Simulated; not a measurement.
# Sm2Pd4Ga4, r2SCAN: a self-consistent calculation at fixed positions

Program: an electronic-structure code (development build), plane waves with its own PAW datasets. The cell is disordered. It was generated, and needn't be a real material.

## Input

Lengths are in Å, energies in eV and positions fractional. Keys for the starting density, mixing and convergence are left out.

```yaml
crystal:
  lattice:
    - [6.413598, -0.455775, 1.438889]
    - [-1.06368, 6.463436, 0.155891]
    - [-0.507698, 0.207933, 4.918606]
  atoms:
    - { symbol: Sm, position: [0.110955, 0.79415, 0.882191] }
    - { symbol: Sm, position: [0.588749, 0.624403, 0.714709] }
    - { symbol: Pd, position: [0.160915, 0.25928, 0.942284] }
    - { symbol: Pd, position: [0.512759, 0.917717, 0.137632] }
    - { symbol: Pd, position: [0.226169, 0.580529, 0.386636] }
    - { symbol: Pd, position: [0.833967, 0.383635, 0.356408] }
    - { symbol: Ga, position: [0.751895, 0.262175, 0.892235] }
    - { symbol: Ga, position: [0.515833, 0.059541, 0.606021] }
    - { symbol: Ga, position: [0.464992, 0.342335, 0.226345] }
    - { symbol: Ga, position: [0.888582, 0.026628, 0.537558] }
kpoints:
  mp_grid: { grid: [3, 3, 4], shift: [0.0, 0.0, 0.5] }
magnetization:
  spin_polarized: false
scf:
  occupations: { method: fermi_dirac, width: 0.038 }
  lower_state_search: standard
hamiltonian:
  pseudopotentials: { kind: paw }
  xc: r2scan
basis:
  ecutwfc: 500
```

## Result

- Free energy: -59613.7502 eV per cell, -5961.3750 eV per atom (its zero depends on the PAW datasets)
- Energy extrapolated to zero smearing: -59613.7221 eV per cell
- Valence electrons: 156
- k-points at the start of the run: 18
- Spin: not polarised

Electrons near each atom are the smooth valence density's integral over a sphere (radii in Å: Sm 1.40, Pd 1.40, Ga 1.40). The spheres may overlap, only waves up to 11 Å⁻¹ are summed, and the values aren't ionic charges.

| Atom | Electrons |
|---|---|
| Sm 1 | 13.69 |
| Sm 2 | 13.77 |
| Pd 3 | 17.18 |
| Pd 4 | 17.34 |
| Pd 5 | 17.30 |
| Pd 6 | 17.44 |
| Ga 7 | 12.30 |
| Ga 8 | 12.29 |
| Ga 9 | 12.18 |
| Ga 10 | 12.07 |

Long-wave Fourier components of the smooth valence density, as its integral over the cell times exp(-iG·r), in electrons:

| h k l | d, Å | Re | Im |
|---|---|---|---|
| 1 0 0 | 6.366 | -12.2 | 1.90 |
| 0 1 0 | 6.351 | -3.76 | -16.5 |
| 1 -1 0 | 5.133 | -23.8 | 13.4 |
| 0 0 1 | 4.887 | 0.16 | -2.38 |
| 1 0 1 | 4.160 | -7.34 | -5.01 |
| 0 1 1 | 4.098 | 1.16 | 8.09 |
| 1 1 0 | 4.050 | 8.03 | 0.95 |
| 0 1 -1 | 3.681 | 13.2 | -20.8 |
| 1 0 -1 | 3.644 | 5.18 | -20.8 |
| 1 -1 1 | 3.576 | 10.3 | 8.96 |
| 1 -1 -1 | 3.503 | 2.13 | -23.4 |
| 1 1 1 | 3.391 | -3.64 | -5.40 |
| 2 0 0 | 3.183 | 4.47 | -11.6 |
| 0 2 0 | 3.175 | -3.00 | 10.2 |

This state isn't known to be the ground state.
